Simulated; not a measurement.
# Ti2NS4, LDA with spin-orbit coupling: a self-consistent calculation at fixed positions

Program: an electronic-structure code (development build), plane waves with its own PAW datasets. The cell is a known structure type with other elements put in, then strained and with its atoms displaced. It was generated, and needn't be a real material.

## Input

Lengths are in Å, energies in eV and positions fractional. Keys for the starting density, mixing and convergence are left out.

```yaml
crystal:
  lattice:
    - [-0.010816, 5.371205, -0.079656]
    - [5.398067, -0.010816, -0.098319]
    - [2.785531, 2.754654, -5.007937]
  atoms:
    - { symbol: Ti, position: [0.498009, 0.492543, 0.997779], spin: 1, spin_axis: [0.4381, 0.43324, -0.78763] }
    - { symbol: "N", position: [0.014331, 0.008074, 0.979433] }
    - { symbol: Ti, position: [0.763481, 0.248358, 0.478455], spin: -1, spin_axis: [0.4381, 0.43324, -0.78763] }
    - { symbol: S, position: [0.402284, 0.443552, 0.715018] }
    - { symbol: S, position: [0.593476, 0.134129, 0.291184] }
    - { symbol: S, position: [0.885823, 0.856978, 0.725709] }
    - { symbol: S, position: [0.143396, 0.587946, 0.285934] }
kpoints:
  mp_grid: { grid: [4, 4, 4], shift: [0.0, 0.5, 0.0] }
magnetization:
  noncollinear: true
  spin_orbit: true
scf:
  occupations: { method: gaussian, width: 0.28 }
hamiltonian:
  pseudopotentials: { kind: paw_fr }
  xc: lda
basis:
  ecutwfc: 420
```

## Result

- Free energy: -8752.7889 eV per cell, -1250.3984 eV per atom (its zero depends on the PAW datasets)
- Energy extrapolated to zero smearing: -8752.7324 eV per cell
- Valence electrons: 53
- k-points at the start of the run: 64
- Spin: spinor wavefunctions
- Total spin moment of the cell: about (-1.2, -0.9, 1.9) μB

Electrons near each atom are the smooth valence density's integral over a sphere (radii in Å: Ti 1.40, N 1.02, S 1.32). The spheres may overlap, only waves up to 11 Å⁻¹ are summed, and the values aren't ionic charges. The spin moments are the program's own, under a smooth weight round each atom that overlaps its neighbours', so an atom can show some of a neighbour's spin and they needn't add up to the total.

| Atom | Electrons | Spin moment (x, y, z), μB |
|---|---|---|
| Ti 1 | 11.46 | -0.09, -0.07, 0.14 |
| N 2 | 4.17 | -0.74, -0.56, 1.22 |
| Ti 3 | 11.47 | -0.08, -0.07, 0.14 |
| S 4 | 5.30 | -0.02, -0.01, 0.03 |
| S 5 | 5.51 | -0.03, -0.02, 0.05 |
| S 6 | 5.35 | -0.02, -0.01, 0.03 |
| S 7 | 5.41 | -0.03, -0.02, 0.05 |

Long-wave Fourier components of the smooth valence density, as its integral over the cell times exp(-iG·r), in electrons:

| h k l | d, Å | Re | Im |
|---|---|---|---|
| 0 0 1 | 4.915 | 0.54 | -0.53 |
| 0 1 1 | 4.805 | -8.93 | 8.83 |
| 1 0 1 | 4.773 | -5.57 | -8.68 |
| 0 1 0 | 4.657 | -7.30 | -9.12 |
| 1 0 0 | 4.654 | -5.62 | 8.25 |
| 1 -1 0 | 3.815 | 4.02 | 1.00 |
| 1 1 1 | 3.797 | 4.15 | -0.15 |
| 1 1 2 | 3.076 | 16.4 | -7.89 |
| 1 -1 -1 | 3.021 | 17.8 | -12.7 |
| 1 -1 1 | 3.007 | 18.1 | 10.3 |
| 1 1 0 | 2.938 | 18.0 | 9.06 |
| 0 1 2 | 2.848 | -0.25 | -6.82 |
| 1 0 2 | 2.835 | -4.66 | 7.19 |
| 1 0 -1 | 2.760 | -4.37 | -7.47 |

This state isn't known to be the ground state.
